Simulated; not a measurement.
# YGa4Ti2, r2SCAN: a self-consistent calculation at fixed positions

Program: an electronic-structure code (development build), plane waves with its own PAW datasets. The cell is strained, with displaced atoms. It was generated, and needn't be a real material.

## Input

Lengths are in Å, energies in eV and positions fractional. Keys for the starting density, mixing and convergence are left out.

```yaml
crystal:
  lattice:
    - [-3.430447, 3.301504, 2.602589]
    - [3.477482, -3.332366, 2.697929]
    - [3.441716, 3.343635, -2.640362]
  atoms:
    - { symbol: "Y", position: [0.076853, 0.034026, 0.036209] }
    - { symbol: Ga, position: [0.264684, 0.308895, 0.549695] }
    - { symbol: Ga, position: [0.26941, 0.675368, 0.951093] }
    - { symbol: Ga, position: [0.823152, 0.780354, 0.451105] }
    - { symbol: Ga, position: [0.70253, 0.315706, 0.97653] }
    - { symbol: Ti, position: [0.763584, 0.241536, 0.488081] }
    - { symbol: Ti, position: [0.251942, 0.764884, 0.495212] }
kpoints:
  mp_grid: { grid: [5, 4, 4], shift: [0.5, 0.0, 0.0] }
magnetization:
  spin_polarized: false
scf:
  occupations: { method: fermi_dirac }
  lower_state_search: "off"
hamiltonian:
  pseudopotentials: { kind: paw }
  xc: r2scan
basis:
  ecutwfc: 500
```

## Result

- Free energy: -24031.6465 eV per cell, -3433.0924 eV per atom (its zero depends on the PAW datasets)
- Energy extrapolated to zero smearing: -24031.5794 eV per cell
- Valence electrons: 87
- k-points at the start of the run: 42
- Spin: not polarised

Electrons near each atom are the smooth valence density's integral over a sphere (radii in Å: Y 1.40, Ga 1.40, Ti 1.40). The spheres may overlap, only waves up to 11 Å⁻¹ are summed, and the values aren't ionic charges.

| Atom | Electrons |
|---|---|
| Y 1 | 9.02 |
| Ga 2 | 12.50 |
| Ga 3 | 12.29 |
| Ga 4 | 12.40 |
| Ga 5 | 12.17 |
| Ti 6 | 11.04 |
| Ti 7 | 11.10 |

Long-wave Fourier components of the smooth valence density, as its integral over the cell times exp(-iG·r), in electrons:

| h k l | d, Å | Re | Im |
|---|---|---|---|
| 0 0 1 | 4.801 | -11.3 | 2.22 |
| 1 -1 0 | 4.784 | -7.93 | -2.54 |
| 0 1 0 | 4.243 | -2.41 | -1.29 |
| 1 0 -1 | 4.173 | -9.75 | 1.83 |
| 0 1 -1 | 4.167 | -5.51 | 2.91 |
| 1 0 0 | 4.120 | 6.38 | -4.83 |
| 1 -1 -1 | 3.459 | -8.67 | 0.78 |
| 1 -1 1 | 3.322 | -13.9 | -7.10 |
| 1 -2 0 | 2.676 | 11.3 | -1.46 |
| 0 1 1 | 2.670 | 0.99 | -5.97 |
| 1 1 -1 | 2.650 | 21.3 | -10.6 |
| 1 0 -2 | 2.647 | 11.4 | -1.37 |
| 2 -1 -1 | 2.629 | 8.32 | -0.42 |
| 1 -2 1 | 2.625 | 20.9 | 2.78 |

This state isn't known to be the ground state.
